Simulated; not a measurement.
# MgRh6Ga4, r2SCAN: a self-consistent calculation at fixed positions

Program: an electronic-structure code (development build), plane waves with its own PAW datasets. The cell is a slab in vacuum. It was generated, and needn't be a real material.

## Input

Lengths are in Å, energies in eV and positions fractional. Keys for the starting density, mixing and convergence are left out.

```yaml
crystal:
  lattice:
    - [3.433118, 0.0, 0.0]
    - [0.303952, 7.447603, 0.0]
    - [0.0, 0.0, 22.60736427]
  atoms:
    - { symbol: Mg, position: [0.965294, 0.332613, 0.55538637] }
    - { symbol: Rh, position: [0.963624, 0.836136, 0.54231188] }
    - { symbol: Rh, position: [0.958095, 0.073231, 0.43948676] }
    - { symbol: Rh, position: [0.995357, 0.652204, 0.4355849] }
    - { symbol: Rh, position: [0.469807, 0.372392, 0.46079955] }
    - { symbol: Rh, position: [0.412513, 0.036089, 0.62401632] }
    - { symbol: Rh, position: [0.504183, 0.627453, 0.62278494] }
    - { symbol: Ga, position: [0.971661, 0.356426, 0.37598368] }
    - { symbol: Ga, position: [0.524802, 0.880716, 0.38725825] }
    - { symbol: Ga, position: [0.455171, 0.637804, 0.51670166] }
    - { symbol: Ga, position: [0.456635, 0.077218, 0.51592327] }
kpoints:
  mp_grid: { grid: [5, 3, 1], shift: [0.5, 0.5, 0.0] }
magnetization:
  spin_polarized: false
scf:
  occupations: { method: fermi_dirac }
  lower_state_search: "off"
hamiltonian:
  pseudopotentials: { kind: paw }
  xc: r2scan
efield:
  axis: 3
  dipole_correction: true
basis:
  ecutwfc: 500
```

## Result

- Free energy: -55575.7204 eV per cell, -5052.3382 eV per atom (its zero depends on the PAW datasets)
- Energy extrapolated to zero smearing: -55575.5250 eV per cell
- Valence electrons: 164
- k-points at the start of the run: 8
- Spin: not polarised

Electrons near each atom are the smooth valence density's integral over a sphere (radii in Å: Mg 1.40, Rh 1.40, Ga 1.40). The spheres may overlap, only waves up to 11 Å⁻¹ are summed, and the values aren't ionic charges.

| Atom | Electrons |
|---|---|
| Mg 1 | 8.90 |
| Rh 2 | 16.41 |
| Rh 3 | 16.42 |
| Rh 4 | 16.31 |
| Rh 5 | 16.48 |
| Rh 6 | 15.91 |
| Rh 7 | 15.94 |
| Ga 8 | 11.93 |
| Ga 9 | 11.92 |
| Ga 10 | 12.83 |
| Ga 11 | 12.56 |

Long-wave Fourier components of the smooth valence density, as its integral over the cell times exp(-iG·r), in electrons:

| h k l | d, Å | Re | Im |
|---|---|---|---|
| 0 0 1 | 22.607 | -142 | -0.41 |
| 0 0 2 | 11.304 | 86.7 | 3.51 |
| 0 0 3 | 7.536 | -26.1 | -9.09 |
| 0 1 0 | 7.448 | 6.15 | 10.1 |
| 0 1 1 | 7.074 | -13.0 | -3.94 |
| 0 1 -1 | 7.074 | 3.21 | -12.8 |
| 0 1 2 | 6.219 | 13.7 | -2.50 |
| 0 1 -2 | 6.219 | -10.3 | 10.7 |
| 0 0 4 | 5.652 | -13.9 | 13.7 |
| 0 1 3 | 5.297 | -8.80 | 6.80 |
| 0 1 -3 | 5.297 | 12.3 | -5.09 |
| 0 0 5 | 4.521 | 23.5 | -12.9 |
| 0 1 4 | 4.502 | 2.40 | -8.44 |
| 0 1 -4 | 4.502 | -10.1 | -0.12 |

This state isn't known to be the ground state.
